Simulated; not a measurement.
# Pt2Tl4, PBE: a self-consistent calculation at fixed positions

Program: an electronic-structure code (development build), plane waves with its own PAW datasets. The cell is strained, with displaced atoms. It was generated, and needn't be a real material.

## Input

Lengths are in Å, energies in eV and positions fractional. Keys for the starting density, mixing and convergence are left out.

```yaml
crystal:
  lattice:
    - [-0.000461, -3.9e-05, 5.44357]
    - [3.337201, -3.337045, 2.721526]
    - [3.337197, 3.336579, -2.722091]
  atoms:
    - { symbol: Pt, position: [0.250889, 0.04388, 0.028719] }
    - { symbol: Pt, position: [0.778363, 0.979962, 0.064474] }
    - { symbol: Tl, position: [0.642716, 0.558696, 0.827102] }
    - { symbol: Tl, position: [0.188097, 0.158997, 0.530025] }
    - { symbol: Tl, position: [0.348442, 0.507451, 0.256507] }
    - { symbol: Tl, position: [0.799842, 0.798036, 0.462951] }
kpoints:
  mp_grid: { grid: [4, 4, 4], shift: [0.0, 0.0, 0.0] }
magnetization:
  spin_polarized: false
scf:
  occupations: { method: fermi_dirac }
  lower_state_search: "off"
hamiltonian:
  pseudopotentials: { kind: paw }
  xc: pbe
basis:
  ecutwfc: 420
```

## Result

- Free energy: -70820.5810 eV per cell, -11803.4302 eV per atom (its zero depends on the PAW datasets)
- Energy extrapolated to zero smearing: -70820.5305 eV per cell
- Valence electrons: 88
- k-points at the start of the run: 36
- Spin: not polarised

Electrons near each atom are the smooth valence density's integral over a sphere (radii in Å: Pt 1.40, Tl 1.40). The spheres may overlap, only waves up to 11 Å⁻¹ are summed, and the values aren't ionic charges.

| Atom | Electrons |
|---|---|
| Pt 1 | 17.15 |
| Pt 2 | 17.21 |
| Tl 3 | 11.49 |
| Tl 4 | 11.44 |
| Tl 5 | 11.47 |
| Tl 6 | 11.52 |

Long-wave Fourier components of the smooth valence density, as its integral over the cell times exp(-iG·r), in electrons:

| h k l | d, Å | Re | Im |
|---|---|---|---|
| 0 1 0 | 4.720 | 17.7 | 2.95 |
| 0 0 1 | 4.719 | 12.7 | -9.85 |
| 1 0 -1 | 4.219 | 0.91 | 3.07 |
| 1 1 -1 | 4.218 | -10.3 | -0.44 |
| 1 0 0 | 4.218 | -2.34 | -0.29 |
| 1 1 0 | 4.218 | -7.43 | -3.21 |
| 0 1 1 | 3.337 | 13.7 | -6.51 |
| 0 1 -1 | 3.337 | 12.0 | 3.85 |
| 2 1 -1 | 2.722 | 4.26 | 2.93 |
| 1 -1 -1 | 2.618 | -13.7 | -0.61 |
| 1 0 -2 | 2.617 | 14.7 | 4.17 |
| 1 -1 0 | 2.617 | 25.2 | 0.72 |
| 1 2 0 | 2.617 | -19.7 | -0.52 |
| 1 2 -1 | 2.617 | 13.2 | 1.61 |

This state isn't known to be the ground state.
